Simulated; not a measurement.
# SrO3V, r2SCAN: a self-consistent calculation at fixed positions

Program: an electronic-structure code (development build), plane waves with its own PAW datasets. The cell is a known structure type with other elements put in, then strained and with its atoms displaced. It was generated, and needn't be a real material.

## Input

Lengths are in Å, energies in eV and positions fractional. Keys for the starting density, mixing and convergence are left out.

```yaml
crystal:
  lattice:
    - [3.851182, 0.007977, 0.057075]
    - [0.007977, 3.866168, 0.013588]
    - [0.057075, 0.013588, 3.855557]
  atoms:
    - { symbol: Sr, position: [0.001208, 0.038153, 0.936849] }
    - { symbol: O, position: [0.500048, 0.478422, 0.971282] }
    - { symbol: O, position: [0.011302, 0.492701, 0.503515] }
    - { symbol: O, position: [0.524177, 0.011637, 0.535963] }
    - { symbol: V, position: [0.472501, 0.502019, 0.479848] }
kpoints:
  mp_grid: { grid: [5, 5, 5], shift: [0.0, 0.5, 0.5] }
magnetization:
  spin_polarized: false
scf:
  occupations: { method: methfessel_paxton, width: 0.0195 }
  lower_state_search: "off"
hamiltonian:
  pseudopotentials: { kind: paw }
  xc: r2scan
basis:
  ecutwfc: 500
```

## Result

- Free energy: -8184.5871 eV per cell, -1636.9174 eV per atom (its zero depends on the PAW datasets)
- Energy extrapolated to zero smearing: -8184.5871 eV per cell
- Valence electrons: 41
- k-points at the start of the run: 63
- Spin: not polarised

Electrons near each atom are the smooth valence density's integral over a sphere (radii in Å: Sr 1.40, O 0.95, V 1.40). The spheres may overlap, only waves up to 11 Å⁻¹ are summed, and the values aren't ionic charges.

| Atom | Electrons |
|---|---|
| Sr 1 | 8.15 |
| O 2 | 5.77 |
| O 3 | 5.80 |
| O 4 | 5.77 |
| V 5 | 13.48 |

Long-wave Fourier components of the smooth valence density, as its integral over the cell times exp(-iG·r), in electrons:

| h k l | d, Å | Re | Im |
|---|---|---|---|
| 0 1 0 | 3.866 | -8.75 | -2.63 |
| 0 0 1 | 3.854 | -8.94 | 3.32 |
| 1 0 0 | 3.850 | -8.47 | -1.28 |
| 1 0 1 | 2.765 | 6.74 | 1.94 |
| 0 1 1 | 2.739 | 7.81 | 1.56 |
| 1 1 0 | 2.733 | 7.33 | 1.87 |
| 1 -1 0 | 2.723 | 7.24 | 2.64 |
| 0 1 -1 | 2.720 | 6.62 | -3.67 |
| 1 0 -1 | 2.684 | 7.07 | 0.05 |
| 1 1 1 | 2.257 | 6.95 | -2.02 |
| 1 -1 1 | 2.241 | 6.71 | -1.63 |
| 1 -1 -1 | 2.207 | 6.73 | -1.76 |
| 1 1 -1 | 2.203 | 6.39 | -2.13 |
| 0 2 0 | 1.933 | 15.9 | -0.47 |

This state isn't known to be the ground state.
